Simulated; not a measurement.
# Te4P6, PBEsol with spin-orbit coupling: a self-consistent calculation at fixed positions

Program: an electronic-structure code (development build), plane waves with its own PAW datasets. The cell is a known structure type with other elements put in, at an estimated volume. It was generated, and needn't be a real material.

## Input

Lengths are in Å, energies in eV and positions fractional. Keys for the starting density, mixing and convergence are left out.

```yaml
crystal:
  lattice:
    - [6.411779, 0.0, 0.0]
    - [3.20589, -7.895248, 0.0]
    - [1.61259, 0.0, -4.850446]
  atoms:
    - { symbol: Te, position: [0.1086, 0.7828, 0.0] }
    - { symbol: Te, position: [0.8914, 0.2172, 0.0] }
    - { symbol: Te, position: [0.5, 0.5, 0.5] }
    - { symbol: Te, position: [0.0, 0.5, 0.5] }
    - { symbol: P, position: [0.6848, 0.0, 0.526] }
    - { symbol: P, position: [0.3152, 0.0, 0.474] }
    - { symbol: P, position: [0.5526, 0.2422, 0.8188] }
    - { symbol: P, position: [0.2052, 0.2422, 0.1812] }
    - { symbol: P, position: [0.4474, 0.7578, 0.1812] }
    - { symbol: P, position: [0.7948, 0.7578, 0.8188] }
kpoints:
  mp_grid: { grid: [3, 3, 4], shift: [0.0, 0.5, 0.0] }
magnetization:
  noncollinear: true
  spin_orbit: true
scf:
  occupations: { method: fermi_dirac }
hamiltonian:
  pseudopotentials: { kind: paw_fr }
  xc: pbesol
basis:
  ecutwfc: 420
```

## Result

- Free energy: -32053.4155 eV per cell, -3205.3415 eV per atom (its zero depends on the PAW datasets)
- Energy extrapolated to zero smearing: -32053.3350 eV per cell
- Valence electrons: 94
- k-points at the start of the run: 36 (the crystal's symmetry wasn't imposed)
- Spin: spinor wavefunctions, with every site's spin moment under 0.01 μB

Electrons near each atom are the smooth valence density's integral over a sphere (radii in Å: Te 1.40, P 1.39). The spheres may overlap, only waves up to 11 Å⁻¹ are summed, and the values aren't ionic charges.

| Atom | Electrons |
|---|---|
| Te 1 | 14.06 |
| Te 2 | 14.06 |
| Te 3 | 14.07 |
| Te 4 | 14.07 |
| P 5 | 4.25 |
| P 6 | 4.25 |
| P 7 | 4.50 |
| P 8 | 4.50 |
| P 9 | 4.50 |
| P 10 | 4.50 |

Long-wave Fourier components of the smooth valence density, as its integral over the cell times exp(-iG·r), in electrons:

| h k l | d, Å | Re | Im |
|---|---|---|---|
| 0 1 0 | 7.895 | -13.8 | 0.00 |
| 1 1 0 | 5.678 | 13.0 | 0.00 |
| 1 0 0 | 5.678 | 13.0 | 0.00 |
| 0 0 1 | 4.850 | -0.90 | 0.00 |
| 1 1 1 | 4.379 | 11.5 | 0.00 |
| 1 0 1 | 4.379 | 11.5 | 0.00 |
| 0 1 1 | 4.133 | 22.9 | 0.00 |
| 0 1 -1 | 4.133 | 22.9 | 0.00 |
| 1 2 0 | 3.981 | -9.35 | 0.00 |
| 1 -1 0 | 3.981 | -9.35 | 0.00 |
| 0 2 0 | 3.948 | -3.43 | 0.00 |
| 1 2 1 | 3.446 | -2.76 | 0.00 |
| 1 -1 1 | 3.446 | -2.76 | 0.00 |
| 1 1 -1 | 3.246 | 21.1 | 0.00 |

This state isn't known to be the ground state.
